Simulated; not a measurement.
# O4Ga2Au, r2SCAN: a self-consistent calculation at fixed positions

Program: an electronic-structure code (development build), plane waves with its own PAW datasets. The cell is a crystal's, with a point defect. It was generated, and needn't be a real material.

## Input

Lengths are in Å, energies in eV and positions fractional. Keys for the starting density, mixing and convergence are left out.

```yaml
crystal:
  lattice:
    - [3.054718, 0.004654, -0.013065]
    - [-1.523329, 2.624463, 0.006892]
    - [-0.053602, 0.001702, 12.568298]
  atoms:
    - { symbol: O, position: [0.334021, 0.682227, 0.080659] }
    - { symbol: O, position: [0.658839, 0.321364, 0.575029] }
    - { symbol: O, position: [0.314976, 0.61955, 0.426494] }
    - { symbol: O, position: [0.643467, 0.31014, 0.915567] }
    - { symbol: Ga, position: [0.022443, 0.992834, 0.000105] }
    - { symbol: Ga, position: [0.0059, 0.018284, 0.499892] }
    - { symbol: Au, position: [0.658906, 0.339493, 0.750809] }
kpoints:
  mp_grid: { grid: [7, 7, 2], shift: [0.5, 0.5, 0.0] }
magnetization:
  spin_polarized: false
scf:
  occupations: { method: fermi_dirac, width: 0.0542 }
  lower_state_search: "off"
hamiltonian:
  pseudopotentials: { kind: paw }
  xc: r2scan
basis:
  ecutwfc: 500
```

## Result

- Free energy: -23016.2762 eV per cell, -3288.0395 eV per atom (its zero depends on the PAW datasets)
- Energy extrapolated to zero smearing: -23016.2448 eV per cell
- Valence electrons: 69
- k-points at the start of the run: 50
- Spin: not polarised

Electrons near each atom are the smooth valence density's integral over a sphere (radii in Å: O 0.95, Ga 1.40, Au 1.40). The spheres may overlap, only waves up to 11 Å⁻¹ are summed, and the values aren't ionic charges.

| Atom | Electrons |
|---|---|
| O 1 | 5.62 |
| O 2 | 5.73 |
| O 3 | 5.67 |
| O 4 | 5.73 |
| Ga 5 | 12.60 |
| Ga 6 | 12.97 |
| Au 7 | 17.74 |

Long-wave Fourier components of the smooth valence density, as its integral over the cell times exp(-iG·r), in electrons:

| h k l | d, Å | Re | Im |
|---|---|---|---|
| 0 0 1 | 12.568 | -0.20 | 18.4 |
| 0 0 2 | 6.284 | 18.8 | 0.23 |
| 0 0 3 | 4.189 | -1.85 | -14.5 |
| 0 0 4 | 3.142 | 23.5 | -0.38 |
| 1 0 0 | 2.644 | 2.68 | 6.45 |
| 1 -1 0 | 2.637 | 4.35 | -9.98 |
| 0 1 0 | 2.627 | 3.29 | -10.1 |
| 1 0 -1 | 2.591 | 14.2 | 5.16 |
| 1 -1 -1 | 2.585 | -16.5 | 1.78 |
| 1 0 1 | 2.584 | -15.5 | -6.83 |
| 1 -1 1 | 2.577 | 14.8 | -7.16 |
| 0 1 1 | 2.571 | 16.4 | -2.71 |
| 0 1 -1 | 2.571 | -13.4 | 6.77 |
| 0 0 5 | 2.514 | -1.00 | 9.38 |

This state isn't known to be the ground state.
